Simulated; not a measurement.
# TaBeBi, a composed functional: a self-consistent calculation at fixed positions

Program: an electronic-structure code (development build), plane waves with its own PAW datasets. The cell is a known structure type with other elements put in, then strained and with its atoms displaced. It was generated, and needn't be a real material.

## Input

Lengths are in Å, energies in eV and positions fractional. Keys for the starting density, mixing and convergence are left out.

```yaml
crystal:
  lattice:
    - [-0.079781, 3.197367, 3.104161]
    - [3.00078, -0.090256, 3.114636]
    - [3.025722, 3.232784, -0.115198]
  atoms:
    - { symbol: Ta, position: [0.019907, 0.007054, 0.971852] }
    - { symbol: Be, position: [0.255568, 0.28302, 0.193453] }
    - { symbol: Bi, position: [0.48773, 0.507496, 0.490341] }
kpoints:
  mp_grid: { grid: [5, 5, 5], shift: [0.0, 0.0, 0.5] }
magnetization:
  spin_polarized: false
scf:
  occupations: { method: fermi_dirac }
  lower_state_search: "off"
hamiltonian:
  pseudopotentials: { kind: paw }
  xc: { exchange: r2scan, correlation: pbesol }
basis:
  ecutwfc: 500
```

## Result

- Free energy: -22472.8541 eV per cell, -7490.9514 eV per atom (its zero depends on the PAW datasets)
- Energy extrapolated to zero smearing: -22472.8010 eV per cell
- Valence electrons: 30
- k-points at the start of the run: 63
- Spin: not polarised

Electrons near each atom are the smooth valence density's integral over a sphere (radii in Å: Ta 1.40, Be 1.31, Bi 1.40). The spheres may overlap, only waves up to 11 Å⁻¹ are summed, and the values aren't ionic charges.

| Atom | Electrons |
|---|---|
| Ta 1 | 10.98 |
| Be 2 | 1.93 |
| Bi 3 | 12.94 |

Long-wave Fourier components of the smooth valence density, as its integral over the cell times exp(-iG·r), in electrons:

| h k l | d, Å | Re | Im |
|---|---|---|---|
| 0 0 1 | 3.711 | -1.27 | -0.04 |
| 0 1 0 | 3.668 | -1.73 | -0.79 |
| 1 0 0 | 3.661 | -1.58 | -2.69 |
| 1 1 1 | 3.536 | -1.57 | 0.04 |
| 1 0 1 | 3.258 | 14.9 | 1.25 |
| 1 1 0 | 3.164 | 14.5 | -0.76 |
| 0 1 1 | 3.051 | 14.0 | 0.88 |
| 0 1 -1 | 2.316 | 10.2 | -1.74 |
| 1 -1 0 | 2.248 | 9.72 | 0.34 |
| 1 0 -1 | 2.235 | 9.56 | -1.28 |
| 2 1 1 | 2.226 | 9.57 | 0.40 |
| 1 1 2 | 2.207 | 9.37 | 1.64 |
| 1 2 1 | 2.160 | 8.98 | 0.07 |
| 1 -1 1 | 1.972 | -0.88 | -0.37 |

This state isn't known to be the ground state.
